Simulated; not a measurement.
# Ag2Cd4Ga2S8, PBE: a self-consistent calculation at fixed positions

Program: an electronic-structure code (development build), plane waves with its own PAW datasets. The cell is a slab in vacuum. It was generated, and needn't be a real material.

## Input

Lengths are in Å, energies in eV and positions fractional. Keys for the starting density, mixing and convergence are left out.

```yaml
crystal:
  lattice:
    - [8.280666, 0.0, 0.0]
    - [-0.140739, -9.766365, 0.0]
    - [0.0, 0.0, 14.15117]
  atoms:
    - { symbol: Ag, position: [0.009723, 0.959066, 0.26505] }
    - { symbol: Ag, position: [0.506817, 0.377961, 0.203728] }
    - { symbol: Cd, position: [0.253191, 0.70395, 0.087238] }
    - { symbol: Cd, position: [0.249461, 0.127166, 0.043097] }
    - { symbol: Cd, position: [0.743965, 0.697315, 0.09207] }
    - { symbol: Cd, position: [0.753331, 0.116184, 0.03503] }
    - { symbol: Ga, position: [0.515978, 0.967369, 0.257008] }
    - { symbol: Ga, position: [0.003853, 0.384264, 0.201628] }
    - { symbol: S, position: [0.273438, 0.831997, 0.245288] }
    - { symbol: S, position: [0.238956, 0.407601, 0.307324] }
    - { symbol: S, position: [0.744875, 0.817143, 0.248208] }
    - { symbol: S, position: [0.771651, 0.405397, 0.308913] }
    - { symbol: S, position: [0.992015, 0.54606, 0.085107] }
    - { symbol: S, position: [0.514752, 0.137038, 0.143794] }
    - { symbol: S, position: [0.493534, 0.553103, 0.069564] }
    - { symbol: S, position: [0.010171, 0.160394, 0.133621] }
kpoints:
  mp_grid: { grid: [2, 2, 1], shift: [0.5, 0.0, 0.0] }
magnetization:
  spin_polarized: false
scf:
  occupations: { method: fermi_dirac }
  lower_state_search: "off"
hamiltonian:
  pseudopotentials: { kind: paw }
  xc: pbe
basis:
  ecutwfc: 420
```

## Result

- Free energy: -62980.9258 eV per cell, -3936.3079 eV per atom (its zero depends on the PAW datasets)
- Energy extrapolated to zero smearing: -62980.7196 eV per cell
- Valence electrons: 192
- k-points at the start of the run: 2
- Spin: not polarised

Electrons near each atom are the smooth valence density's integral over a sphere (radii in Å: Ag 1.40, Cd 1.40, Ga 1.40, S 1.32). The spheres may overlap, only waves up to 11 Å⁻¹ are summed, and the values aren't ionic charges.

| Atom | Electrons |
|---|---|
| Ag 1 | 17.91 |
| Ag 2 | 17.94 |
| Cd 3 | 18.63 |
| Cd 4 | 18.63 |
| Cd 5 | 18.68 |
| Cd 6 | 18.60 |
| Ga 7 | 11.88 |
| Ga 8 | 12.01 |
| S 9 | 5.21 |
| S 10 | 5.04 |
| S 11 | 5.21 |
| S 12 | 5.04 |
| S 13 | 5.29 |
| S 14 | 5.32 |
| S 15 | 5.23 |
| S 16 | 5.33 |

Long-wave Fourier components of the smooth valence density, as the integral over the cell of the density times exp(-iG·r), in electrons:

| h k l | d, Å | Re | Im |
|---|---|---|---|
| 0 0 1 | 14.151 | 91.2 | -128 |
| 0 1 0 | 9.766 | 14.4 | -5.46 |
| 1 0 0 | 8.280 | -0.44 | 0.82 |
| 0 1 1 | 8.038 | 5.37 | -6.65 |
| 0 1 -1 | 8.038 | 7.06 | 3.20 |
| 1 0 1 | 7.146 | -3.26 | 0.04 |
| 1 0 -1 | 7.146 | -3.83 | 0.18 |
| 0 0 2 | 7.076 | -19.6 | -74.7 |
| 1 -1 0 | 6.361 | 8.00 | -2.98 |
| 1 1 0 | 6.271 | 7.11 | 2.42 |
| 1 -1 1 | 5.802 | -4.40 | -6.14 |
| 1 -1 -1 | 5.802 | 5.88 | 8.90 |
| 1 1 1 | 5.733 | 3.01 | -6.09 |
| 1 1 -1 | 5.733 | -1.86 | 5.15 |

This state isn't known to be the ground state.
